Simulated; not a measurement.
# S4Pr4, PBE: a self-consistent calculation at fixed positions

Program: an electronic-structure code (development build), plane waves with its own PAW datasets. The cell is strained, with displaced atoms. It was generated, and needn't be a real material.

## Input

Lengths are in Å, energies in eV and positions fractional. Keys for the starting density, mixing and convergence are left out.

```yaml
crystal:
  lattice:
    - [-2.637964, 3.048306, 5.723667]
    - [2.820554, -2.54442, 5.563019]
    - [2.820383, 2.887487, 0.171619]
  atoms:
    - { symbol: S, position: [0.243523, 0.246707, 0.999903] }
    - { symbol: S, position: [0.245532, 0.751704, 0.521309] }
    - { symbol: S, position: [0.746962, 0.24245, 0.488845] }
    - { symbol: S, position: [0.758883, 0.750656, 0.981164] }
    - { symbol: Pr, position: [0.010434, 0.002756, 0.989249] }
    - { symbol: Pr, position: [0.004945, 0.503953, 0.478844] }
    - { symbol: Pr, position: [0.504704, 0.999347, 0.501673] }
    - { symbol: Pr, position: [0.498852, 0.491736, 0.994192] }
kpoints:
  mp_grid: { grid: [3, 3, 5], shift: [0.5, 0.5, 0.0] }
magnetization:
  spin_polarized: false
scf:
  occupations: { method: fermi_dirac }
  lower_state_search: "off"
hamiltonian:
  pseudopotentials: { kind: paw }
  xc: pbe
basis:
  ecutwfc: 420
```

## Result

- Free energy: -31361.3100 eV per cell, -3920.1637 eV per atom (its zero depends on the PAW datasets)
- Energy extrapolated to zero smearing: -31360.5520 eV per cell
- Valence electrons: 76
- k-points at the start of the run: 23
- Spin: not polarised

Electrons near each atom are the smooth valence density's integral over a sphere (radii in Å: S 1.32, Pr 1.40). The spheres may overlap, only waves up to 11 Å⁻¹ are summed, and the values aren't ionic charges.

| Atom | Electrons |
|---|---|
| S 1 | 5.54 |
| S 2 | 5.53 |
| S 3 | 5.51 |
| S 4 | 5.49 |
| Pr 5 | 10.55 |
| Pr 6 | 10.53 |
| Pr 7 | 10.52 |
| Pr 8 | 10.50 |

Long-wave Fourier components of the smooth valence density, as its integral over the cell times exp(-iG·r), in electrons:

| h k l | d, Å | Re | Im |
|---|---|---|---|
| 1 0 0 | 6.536 | 0.52 | -0.80 |
| 0 1 0 | 6.300 | 0.44 | -0.42 |
| 1 1 0 | 5.625 | -0.03 | 0.98 |
| 0 0 1 | 4.024 | 0.07 | 0.57 |
| 1 -1 0 | 3.904 | -0.01 | -0.57 |
| 1 0 1 | 3.534 | 0.65 | -1.29 |
| 0 1 1 | 3.439 | -1.19 | 0.52 |
| 2 1 0 | 3.433 | -0.89 | -1.25 |
| 1 1 1 | 3.412 | 13.6 | 0.35 |
| 0 1 -1 | 3.346 | 0.83 | -1.78 |
| 1 2 0 | 3.330 | -0.12 | -1.75 |
| 1 0 -1 | 3.329 | 0.04 | 0.18 |
| 2 0 0 | 3.268 | 12.9 | -1.71 |
| 0 2 0 | 3.150 | 12.5 | -0.14 |

This state isn't known to be the ground state.
